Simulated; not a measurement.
# Ti2O4, a composed functional: a self-consistent calculation at fixed positions

Program: an electronic-structure code (development build), plane waves with its own PAW datasets. The cell is strained, with displaced atoms. It was generated, and needn't be a real material.

## Input

Lengths are in Å, energies in eV and positions fractional. Keys for the starting density, mixing and convergence are left out.

```yaml
crystal:
  lattice:
    - [-1.96356754, 1.88083274, 4.82360691]
    - [1.95060619, -1.95615739, 4.84839485]
    - [1.98184211, 1.97443196, -4.85354668]
  atoms:
    - { symbol: Ti, position: [0.02163592, 0.01371191, 0.03410055], spin: 1.0 }
    - { symbol: Ti, position: [0.77628189, 0.26590336, 0.52672866], spin: 1.0 }
    - { symbol: O, position: [0.18296487, 0.14728573, 0.99563882] }
    - { symbol: O, position: [0.92333922, 0.45186344, 0.49004071] }
    - { symbol: O, position: [0.59397851, 0.07580941, 0.5176338] }
    - { symbol: O, position: [0.83366905, 0.8412773, 0.01012673] }
kpoints:
  mp_grid: { grid: [5, 5, 6], shift: [0.5, 0.5, 0.0] }
magnetization:
  spin_polarized: true
scf:
  occupations: { method: fermi_dirac, width: 0.0218 }
hamiltonian:
  pseudopotentials: { kind: paw }
  xc:
    exchange: { pbe: { weight: 1.0, kappa: 0.879, mu: 0.188 } }
    correlation: { pbe: { weight: 1.0, beta: 0.0452 } }
basis:
  ecutwfc: 420
```

## Result

- Free energy: -7259.1648 eV per cell, -1209.8608 eV per atom (its zero depends on the PAW datasets)
- Energy extrapolated to zero smearing: -7259.1648 eV per cell
- Valence electrons: 48
- k-points at the start of the run: 76
- Spin: collinear, with every site's spin moment under 0.01 μB

Electrons near each atom are the smooth valence density's integral over a sphere (radii in Å: Ti 1.40, O 0.95). The spheres may overlap, only waves up to 11 Å⁻¹ are summed, and the values aren't ionic charges.

| Atom | Electrons |
|---|---|
| Ti 1 | 13.42 |
| Ti 2 | 12.08 |
| O 3 | 5.91 |
| O 4 | 5.80 |
| O 5 | 5.82 |
| O 6 | 5.91 |

Long-wave Fourier components of the smooth valence density, as its integral over the cell times exp(-iG·r), in electrons:

| h k l | d, Å | Re | Im |
|---|---|---|---|
| 1 1 -1 | 4.836 | 1.82 | -0.06 |
| 1 0 -1 | 3.646 | 12.2 | -12.0 |
| 0 1 0 | 3.639 | 12.7 | -12.4 |
| 0 1 -1 | 3.600 | 13.0 | 12.4 |
| 1 0 0 | 3.562 | 14.1 | 11.7 |
| 0 0 1 | 2.766 | -0.01 | -0.27 |
| 1 -1 0 | 2.740 | 0.02 | -0.94 |
| 2 1 -2 | 2.496 | -2.25 | -0.72 |
| 1 2 -2 | 2.492 | -0.71 | 1.28 |
| 1 2 -1 | 2.490 | -2.07 | -2.14 |
| 2 1 -1 | 2.454 | -2.05 | 1.25 |
| 2 2 -2 | 2.418 | 7.12 | -1.04 |
| 1 1 -2 | 2.414 | 2.11 | 2.09 |
| 0 2 -1 | 2.393 | 3.20 | 0.66 |

This state isn't known to be the ground state.
